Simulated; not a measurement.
# Pd10In6, PBE: a self-consistent calculation at fixed positions

Program: an electronic-structure code (development build), plane waves with its own PAW datasets. The cell is a slab in vacuum. It was generated, and needn't be a real material.

## Input

Lengths are in Å, energies in eV and positions fractional. Keys for the starting density, mixing and convergence are left out.

```yaml
crystal:
  lattice:
    - [4.337537, 0.0, 0.0]
    - [0.018449, -5.646623, 0.0]
    - [0.0, 0.0, 21.208258]
  atoms:
    - { symbol: Pd, position: [0.041257, 0.098888, 0.097264] }
    - { symbol: Pd, position: [0.014374, 0.964722, 0.380741] }
    - { symbol: Pd, position: [0.068861, 0.399862, 0.346253] }
    - { symbol: Pd, position: [0.949221, 0.617157, 0.132492] }
    - { symbol: In, position: [0.493065, 0.311965, 0.046706] }
    - { symbol: In, position: [0.480917, 0.695143, 0.431266] }
    - { symbol: In, position: [0.464801, 0.143713, 0.322726] }
    - { symbol: In, position: [0.508584, 0.807168, 0.146476] }
    - { symbol: Pd, position: [0.019165, 0.407428, 0.489266] }
    - { symbol: Pd, position: [0.007701, 0.024551, 0.218303] }
    - { symbol: Pd, position: [0.519151, 0.283018, 0.180646] }
    - { symbol: Pd, position: [0.547752, 0.693392, 0.280495] }
    - { symbol: Pd, position: [0.577581, 0.13761, 0.440063] }
    - { symbol: Pd, position: [0.527471, 0.73624, 0.032982] }
    - { symbol: In, position: [0.006855, 0.94125, 0.491571] }
    - { symbol: In, position: [0.00588, 0.457078, 0.222305] }
kpoints:
  mp_grid: { grid: [4, 3, 1], shift: [0.5, 0.0, 0.0] }
magnetization:
  spin_polarized: false
scf:
  occupations: { method: fermi_dirac }
  lower_state_search: "off"
hamiltonian:
  pseudopotentials: { kind: paw }
  xc: pbe
basis:
  ecutwfc: 420
```

## Result

- Free energy: -103311.3713 eV per cell, -6456.9607 eV per atom (its zero depends on the PAW datasets)
- Energy extrapolated to zero smearing: -103311.2637 eV per cell
- Valence electrons: 258
- k-points at the start of the run: 6
- Spin: not polarised

Electrons near each atom are the smooth valence density's integral over a sphere (radii in Å: Pd 1.40, In 1.40). The spheres may overlap, only waves up to 11 Å⁻¹ are summed, and the values aren't ionic charges.

| Atom | Electrons |
|---|---|
| Pd 1 | 17.31 |
| Pd 2 | 17.64 |
| Pd 3 | 17.43 |
| Pd 4 | 17.94 |
| In 5 | 11.57 |
| In 6 | 11.54 |
| In 7 | 11.83 |
| In 8 | 12.00 |
| Pd 9 | 17.15 |
| Pd 10 | 17.39 |
| Pd 11 | 17.48 |
| Pd 12 | 17.17 |
| Pd 13 | 17.61 |
| Pd 14 | 17.29 |
| In 15 | 11.81 |
| In 16 | 12.28 |

Long-wave Fourier components of the smooth valence density, as its integral over the cell times exp(-iG·r), in electrons:

| h k l | d, Å | Re | Im |
|---|---|---|---|
| 0 0 1 | 21.208 | -13.7 | -157 |
| 0 0 2 | 10.604 | 9.97 | -8.85 |
| 0 0 3 | 7.069 | -29.5 | -52.7 |
| 0 1 0 | 5.647 | 8.67 | -9.65 |
| 0 1 1 | 5.457 | -16.4 | 9.56 |
| 0 1 -1 | 5.457 | -2.27 | 19.1 |
| 0 0 4 | 5.302 | 0.79 | 13.6 |
| 0 1 2 | 4.984 | 11.9 | 10.7 |
| 0 1 -2 | 4.984 | -0.45 | -6.52 |
| 0 1 3 | 4.412 | -2.38 | -6.98 |
| 0 1 -3 | 4.412 | 0.18 | 23.8 |
| 1 0 0 | 4.338 | 9.90 | 2.29 |
| 1 0 1 | 4.250 | -23.3 | -2.47 |
| 1 0 -1 | 4.250 | -25.0 | 11.1 |

This state isn't known to be the ground state.
